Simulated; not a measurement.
# Ge4Nd4Mn2, revPBE: a self-consistent calculation at fixed positions

Program: an electronic-structure code (development build), plane waves with its own PAW datasets. The cell is a known structure type with other elements put in, at an estimated volume. It was generated, and needn't be a real material.

## Input

Lengths are in Å, energies in eV and positions fractional. Keys for the starting density, mixing and convergence are left out.

```yaml
crystal:
  lattice:
    - [7.242559, 0.0, 0.0]
    - [0.0, 7.242559, 0.0]
    - [0.0, 0.0, 4.178674]
  atoms:
    - { symbol: Ge, position: [0.38086, 0.88086, 0.0] }
    - { symbol: Ge, position: [0.11914, 0.38086, 0.0] }
    - { symbol: Ge, position: [0.61914, 0.11914, 0.0] }
    - { symbol: Ge, position: [0.88086, 0.61914, 0.0] }
    - { symbol: Nd, position: [0.17894, 0.67894, 0.5] }
    - { symbol: Nd, position: [0.32106, 0.17894, 0.5] }
    - { symbol: Nd, position: [0.82106, 0.32106, 0.5] }
    - { symbol: Nd, position: [0.67894, 0.82106, 0.5] }
    - { symbol: Mn, position: [0.0, 0.0, 0.0] }
    - { symbol: Mn, position: [0.5, 0.5, 0.0] }
kpoints:
  mp_grid: { grid: [3, 3, 4], shift: [0.5, 0.5, 0.0] }
magnetization:
  spin_polarized: false
scf:
  occupations: { method: fermi_dirac }
  lower_state_search: "off"
hamiltonian:
  pseudopotentials: { kind: paw }
  xc: revpbe
basis:
  ecutwfc: 420
```

## Result

- Free energy: -54350.1412 eV per cell, -5435.0141 eV per atom (its zero depends on the PAW datasets)
- Energy extrapolated to zero smearing: -54349.0104 eV per cell
- Valence electrons: 142
- k-points at the start of the run: 9
- Spin: not polarised

Electrons near each atom are the smooth valence density's integral over a sphere (radii in Å: Ge 1.40, Nd 1.40, Mn 1.40). The spheres may overlap, only waves up to 11 Å⁻¹ are summed, and the values aren't ionic charges.

| Atom | Electrons |
|---|---|
| Ge 1 | 13.16 |
| Ge 2 | 13.16 |
| Ge 3 | 13.16 |
| Ge 4 | 13.16 |
| Nd 5 | 11.58 |
| Nd 6 | 11.58 |
| Nd 7 | 11.58 |
| Nd 8 | 11.58 |
| Mn 9 | 14.01 |
| Mn 10 | 14.01 |

Long-wave Fourier components of the smooth valence density, as its integral over the cell times exp(-iG·r), in electrons:

| h k l | d, Å | Re | Im |
|---|---|---|---|
| 1 1 0 | 5.121 | -7.66 | 0.00 |
| 1 -1 0 | 5.121 | -7.66 | 0.00 |
| 0 0 1 | 4.179 | 33.3 | 0.00 |
| 0 2 0 | 3.621 | 6.02 | 0.00 |
| 2 0 0 | 3.621 | 6.02 | 0.00 |
| 1 2 0 | 3.239 | 7.48 | 0.00 |
| 1 -2 0 | 3.239 | -7.48 | 0.00 |
| 2 1 0 | 3.239 | -7.48 | 0.00 |
| 2 -1 0 | 3.239 | 7.48 | 0.00 |
| 1 1 1 | 3.238 | 5.42 | 0.00 |
| 1 1 -1 | 3.238 | 5.42 | 0.00 |
| 1 -1 1 | 3.238 | 5.42 | 0.00 |
| 1 -1 -1 | 3.238 | 5.42 | 0.00 |
| 0 2 1 | 2.737 | 36.5 | 0.00 |

This state isn't known to be the ground state.
